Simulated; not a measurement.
# Sn2Zr2F12, r2SCAN: a self-consistent calculation at fixed positions

Program: an electronic-structure code (development build), plane waves with its own PAW datasets. The cell is a slab in vacuum. It was generated, and needn't be a real material.

## Input

Lengths are in Å, energies in eV and positions fractional. Keys for the starting density, mixing and convergence are left out.

```yaml
crystal:
  lattice:
    - [5.12717, 0.0, 0.0]
    - [0.132847, -6.878251, 0.0]
    - [0.0, 0.0, 22.5655303]
  atoms:
    - { symbol: Sn, position: [0.97503, 0.16626, 0.42079431] }
    - { symbol: Sn, position: [0.020597, 0.507873, 0.55197157] }
    - { symbol: Zr, position: [0.510014, 0.675011, 0.42105592] }
    - { symbol: Zr, position: [0.491767, 0.995564, 0.55247329] }
    - { symbol: F, position: [0.794608, 0.867051, 0.40068647] }
    - { symbol: F, position: [0.807874, 0.490446, 0.43948716] }
    - { symbol: F, position: [0.21264, 0.810143, 0.56631016] }
    - { symbol: F, position: [0.222621, 0.187941, 0.52915203] }
    - { symbol: F, position: [0.30797, 0.898399, 0.46319606] }
    - { symbol: F, position: [0.334911, 0.461216, 0.37668071] }
    - { symbol: F, position: [0.674137, 0.783746, 0.50716631] }
    - { symbol: F, position: [0.699559, 0.206974, 0.59739443] }
    - { symbol: F, position: [0.322178, 0.464462, 0.62331929] }
    - { symbol: F, position: [0.325538, 0.533119, 0.48465438] }
    - { symbol: F, position: [0.680484, 0.840815, 0.61550014] }
    - { symbol: F, position: [0.679653, 0.139354, 0.4848258] }
kpoints:
  mp_grid: { grid: [4, 3, 1], shift: [0.0, 0.5, 0.0] }
magnetization:
  spin_polarized: false
scf:
  occupations: { method: fermi_dirac }
  lower_state_search: "off"
hamiltonian:
  pseudopotentials: { kind: paw }
  xc: r2scan
efield:
  axis: 3
  dipole_correction: true
basis:
  ecutwfc: 500
```

## Result

- Free energy: -30198.0679 eV per cell, -1887.3792 eV per atom (its zero depends on the PAW datasets)
- Energy extrapolated to zero smearing: -30198.0356 eV per cell
- Valence electrons: 136
- k-points at the start of the run: 7
- Spin: not polarised

Electrons near each atom are the smooth valence density's integral over a sphere (radii in Å: Sn 1.40, Zr 1.40, F 0.96). The spheres may overlap, only waves up to 11 Å⁻¹ are summed, and the values aren't ionic charges.

| Atom | Electrons |
|---|---|
| Sn 1 | 11.88 |
| Sn 2 | 11.90 |
| Zr 3 | 10.30 |
| Zr 4 | 10.52 |
| F 5 | 6.76 |
| F 6 | 6.76 |
| F 7 | 6.78 |
| F 8 | 6.78 |
| F 9 | 6.77 |
| F 10 | 6.73 |
| F 11 | 6.81 |
| F 12 | 6.70 |
| F 13 | 6.61 |
| F 14 | 6.78 |
| F 15 | 6.71 |
| F 16 | 6.78 |

Long-wave Fourier components of the smooth valence density, as its integral over the cell times exp(-iG·r), in electrons:

| h k l | d, Å | Re | Im |
|---|---|---|---|
| 0 0 1 | 22.566 | -121 | -0.17 |
| 0 0 2 | 11.283 | 80.8 | 0.66 |
| 0 0 3 | 7.522 | -32.9 | -1.38 |
| 0 1 0 | 6.878 | -1.10 | 6.62 |
| 0 1 1 | 6.579 | -0.29 | -3.64 |
| 0 1 -1 | 6.579 | -0.91 | -8.33 |
| 0 1 2 | 5.873 | 3.58 | 0.49 |
| 0 1 -2 | 5.873 | 5.13 | 8.07 |
| 0 0 4 | 5.641 | -5.76 | 1.77 |
| 1 0 0 | 5.126 | -11.0 | 0.53 |
| 0 1 3 | 5.076 | -5.85 | 1.88 |
| 0 1 -3 | 5.076 | -8.44 | -5.96 |
| 1 0 1 | 4.999 | 11.2 | -3.54 |
| 1 0 -1 | 4.999 | 6.81 | 3.11 |

This state isn't known to be the ground state.
